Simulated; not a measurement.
# Ge4Mg8, r2SCAN: a self-consistent calculation at fixed positions

Program: an electronic-structure code (development build), plane waves with its own PAW datasets. The cell is a crystal's, with a point defect. It was generated, and needn't be a real material.

## Input

Lengths are in Å, energies in eV and positions fractional. Keys for the starting density, mixing and convergence are left out.

```yaml
crystal:
  lattice:
    - [-3.15196, 0.007473, 3.156931]
    - [3.1423, -6.32253, 3.132324]
    - [3.132852, 6.328029, 3.15277]
  atoms:
    - { symbol: Ge, position: [0.017353, 0.00101, 0.999244] }
    - { symbol: Ge, position: [0.033676, 0.514271, 0.51145] }
    - { symbol: Mg, position: [0.462531, 0.03163, 0.498985] }
    - { symbol: Ge, position: [0.576306, 0.500758, 0.008093] }
    - { symbol: Mg, position: [0.004723, 0.120881, 0.339633] }
    - { symbol: Ge, position: [0.920903, 0.653577, 0.874455] }
    - { symbol: Mg, position: [0.42335, 0.125065, 0.89788] }
    - { symbol: Mg, position: [0.497425, 0.610121, 0.337928] }
    - { symbol: Mg, position: [0.011203, 0.376353, 0.112688] }
    - { symbol: Mg, position: [0.995734, 0.846443, 0.62748] }
    - { symbol: Mg, position: [0.50667, 0.380508, 0.625985] }
    - { symbol: Mg, position: [0.518382, 0.864977, 0.105843] }
kpoints:
  mp_grid: { grid: [4, 3, 3], shift: [0.5, 0.0, 0.0] }
magnetization:
  spin_polarized: false
scf:
  occupations: { method: fermi_dirac }
  lower_state_search: "off"
hamiltonian:
  pseudopotentials: { kind: paw }
  xc: r2scan
basis:
  ecutwfc: 500
```

## Result

- Free energy: -32620.0489 eV per cell, -2718.3374 eV per atom (its zero depends on the PAW datasets)
- Energy extrapolated to zero smearing: -32619.9721 eV per cell
- Valence electrons: 136
- k-points at the start of the run: 18
- Spin: not polarised

Electrons near each atom are the smooth valence density's integral over a sphere (radii in Å: Ge 1.40, Mg 1.40). The spheres may overlap, only waves up to 11 Å⁻¹ are summed, and the values aren't ionic charges.

| Atom | Electrons |
|---|---|
| Ge 1 | 13.31 |
| Ge 2 | 13.12 |
| Mg 3 | 9.13 |
| Ge 4 | 13.27 |
| Mg 5 | 9.03 |
| Ge 6 | 13.00 |
| Mg 7 | 9.07 |
| Mg 8 | 9.03 |
| Mg 9 | 9.08 |
| Mg 10 | 9.02 |
| Mg 11 | 8.95 |
| Mg 12 | 9.08 |

Long-wave Fourier components of the smooth valence density, as its integral over the cell times exp(-iG·r), in electrons:

| h k l | d, Å | Re | Im |
|---|---|---|---|
| 0 0 1 | 7.273 | 11.9 | 0.84 |
| 0 1 0 | 7.265 | -7.12 | 4.72 |
| 0 1 -1 | 6.325 | 9.67 | 4.54 |
| 1 0 0 | 4.461 | 7.53 | 1.92 |
| 0 1 1 | 4.441 | -0.03 | 1.06 |
| 0 1 -2 | 3.811 | 0.74 | -5.21 |
| 1 0 1 | 3.808 | -2.39 | 12.7 |
| 0 2 -1 | 3.808 | 3.22 | 6.14 |
| 1 -1 0 | 3.803 | 11.4 | -15.7 |
| 1 1 0 | 3.800 | -4.82 | -5.31 |
| 1 0 -1 | 3.797 | 0.69 | 5.00 |
| 1 -1 1 | 3.651 | 51.1 | -5.41 |
| 1 1 -1 | 3.640 | 32.2 | -6.92 |
| 0 0 2 | 3.637 | 37.9 | -1.04 |

This state isn't known to be the ground state.
